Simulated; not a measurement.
# PdI2Tl2Br4, r2SCAN with spin-orbit coupling: a self-consistent calculation at fixed positions

Program: an electronic-structure code (development build), plane waves with its own PAW datasets. The cell is a known structure type with other elements put in, then strained and with its atoms displaced. It was generated, and needn't be a real material.

## Input

Lengths are in Å, energies in eV and positions fractional. Keys for the starting density, mixing and convergence are left out.

```yaml
crystal:
  lattice:
    - [-4.223691, 3.997028, 4.365296]
    - [4.171278, -4.042735, 4.35903]
    - [4.15742, 3.976464, -4.408006]
  atoms:
    - { symbol: Pd, position: [0.999465, 0.980539, 0.99855] }
    - { symbol: I, position: [0.349778, 0.351217, 0.023756] }
    - { symbol: I, position: [0.635656, 0.644852, 0.999858] }
    - { symbol: Tl, position: [0.749046, 0.25566, 0.501073] }
    - { symbol: Tl, position: [0.23805, 0.735474, 0.489467] }
    - { symbol: Br, position: [0.210967, 0.213416, 0.412892] }
    - { symbol: Br, position: [0.205475, 0.802426, 0.022409] }
    - { symbol: Br, position: [0.809105, 0.786677, 0.581191] }
    - { symbol: Br, position: [0.800559, 0.208949, 0.002127] }
kpoints:
  mp_grid: { grid: [3, 3, 3], shift: [0.0, 0.0, 0.0] }
magnetization:
  noncollinear: true
  spin_orbit: true
scf:
  occupations: { method: fermi_dirac, width: 0.0247 }
hamiltonian:
  pseudopotentials: { kind: paw_fr }
  xc: r2scan
basis:
  ecutwfc: 500
```

## Result

- Free energy: -56023.7972 eV per cell, -6224.8664 eV per atom (its zero depends on the PAW datasets)
- Energy extrapolated to zero smearing: -56023.7972 eV per cell
- Valence electrons: 106
- k-points at the start of the run: 14
- Spin: spinor wavefunctions, with every site's spin moment under 0.01 μB

Electrons near each atom are the smooth valence density's integral over a sphere (radii in Å: Pd 1.40, I 1.40, Tl 1.40, Br 1.40). The spheres may overlap, only waves up to 11 Å⁻¹ are summed, and the values aren't ionic charges.

| Atom | Electrons |
|---|---|
| Pd 1 | 17.58 |
| I 2 | 15.08 |
| I 3 | 15.09 |
| Tl 4 | 11.08 |
| Tl 5 | 11.08 |
| Br 6 | 6.15 |
| Br 7 | 6.26 |
| Br 8 | 6.14 |
| Br 9 | 6.10 |

Long-wave Fourier components of the smooth valence density, as its integral over the cell times exp(-iG·r), in electrons:

| h k l | d, Å | Re | Im |
|---|---|---|---|
| 1 0 -1 | 6.060 | 6.09 | -2.01 |
| 0 1 0 | 5.988 | 2.63 | 1.53 |
| 0 1 -1 | 5.917 | 6.43 | 0.43 |
| 1 0 0 | 5.854 | 5.14 | -1.00 |
| 1 -1 0 | 5.806 | 25.3 | -2.02 |
| 0 0 1 | 5.712 | 24.8 | -3.61 |
| 1 1 -1 | 4.362 | 5.89 | -0.68 |
| 1 -1 -1 | 4.164 | 41.8 | 0.60 |
| 1 -1 1 | 3.986 | 41.2 | -1.00 |
| 1 1 -2 | 3.494 | 20.8 | 1.03 |
| 2 0 -1 | 3.488 | 23.4 | -1.61 |
| 0 2 -1 | 3.486 | 21.4 | 2.49 |
| 1 1 0 | 3.440 | 23.6 | 2.33 |
| 2 -1 -1 | 3.426 | -5.56 | -4.19 |

This state isn't known to be the ground state.
